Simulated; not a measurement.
# Zn13Fe, r2SCAN: a self-consistent calculation at fixed positions

Program: an electronic-structure code (development build), plane waves with its own PAW datasets. The cell is disordered. It was generated, and needn't be a real material.

## Input

Lengths are in Å, energies in eV and positions fractional. Keys for the starting density, mixing and convergence are left out.

```yaml
crystal:
  lattice:
    - [5.990065, -0.088419, 0.831044]
    - [-0.720668, 5.719429, 0.960697]
    - [0.073443, -0.504328, 6.083242]
  atoms:
    - { symbol: Zn, position: [0.037996, 0.781322, 0.163028] }
    - { symbol: Fe, position: [0.656607, 0.878531, 0.345763] }
    - { symbol: Zn, position: [0.463631, 0.270914, 0.473936] }
    - { symbol: Zn, position: [0.693676, 0.574274, 0.068558] }
    - { symbol: Zn, position: [0.537932, 0.165653, 0.067347] }
    - { symbol: Zn, position: [0.244127, 0.723525, 0.494143] }
    - { symbol: Zn, position: [0.971631, 0.45211, 0.767181] }
    - { symbol: Zn, position: [0.382759, 0.83432, 0.881733] }
    - { symbol: Zn, position: [0.870239, 0.417412, 0.388308] }
    - { symbol: Zn, position: [0.72797, 0.092047, 0.692387] }
    - { symbol: Zn, position: [0.619426, 0.58147, 0.679434] }
    - { symbol: Zn, position: [0.096226, 0.093901, 0.402499] }
    - { symbol: Zn, position: [0.163226, 0.162405, 0.950316] }
    - { symbol: Zn, position: [0.280492, 0.468359, 0.185212] }
kpoints:
  mp_grid: { grid: [3, 3, 3], shift: [0.5, 0.0, 0.0] }
magnetization:
  spin_polarized: false
scf:
  occupations: { method: cold, width: 0.0134 }
  lower_state_search: "off"
hamiltonian:
  pseudopotentials: { kind: paw }
  xc: r2scan
basis:
  ecutwfc: 500
```

## Result

- Free energy: -47714.5381 eV per cell, -3408.1813 eV per atom (its zero depends on the PAW datasets)
- Energy extrapolated to zero smearing: -47714.5381 eV per cell
- Valence electrons: 172
- k-points at the start of the run: 14
- Spin: not polarised

Electrons near each atom are the smooth valence density's integral over a sphere (radii in Å: Zn 1.40, Fe 1.40). The spheres may overlap, only waves up to 11 Å⁻¹ are summed, and the values aren't ionic charges.

| Atom | Electrons |
|---|---|
| Zn 1 | 11.65 |
| Fe 2 | 15.52 |
| Zn 3 | 11.49 |
| Zn 4 | 11.60 |
| Zn 5 | 11.53 |
| Zn 6 | 11.42 |
| Zn 7 | 11.47 |
| Zn 8 | 11.47 |
| Zn 9 | 11.62 |
| Zn 10 | 11.44 |
| Zn 11 | 11.51 |
| Zn 12 | 11.49 |
| Zn 13 | 11.41 |
| Zn 14 | 11.67 |

Long-wave Fourier components of the smooth valence density, as its integral over the cell times exp(-iG·r), in electrons:

| h k l | d, Å | Re | Im |
|---|---|---|---|
| 0 0 1 | 6.005 | -6.27 | -14.3 |
| 1 0 0 | 5.931 | -8.84 | 3.64 |
| 0 1 0 | 5.777 | -5.23 | -0.98 |
| 1 0 1 | 4.606 | -8.25 | -13.0 |
| 1 -1 0 | 4.431 | -6.14 | -3.16 |
| 0 1 1 | 4.389 | 4.71 | -1.33 |
| 0 1 -1 | 3.969 | -5.90 | 3.63 |
| 1 0 -1 | 3.916 | 3.95 | -4.67 |
| 1 1 0 | 3.896 | -6.81 | -8.67 |
| 1 -1 1 | 3.642 | -0.94 | -24.8 |
| 1 1 1 | 3.563 | 11.7 | 0.69 |
| 1 -1 -1 | 3.494 | 10.7 | 4.37 |
| 1 1 -1 | 3.037 | -28.9 | -9.77 |
| 0 0 2 | 3.002 | 5.68 | 6.96 |

This state isn't known to be the ground state.
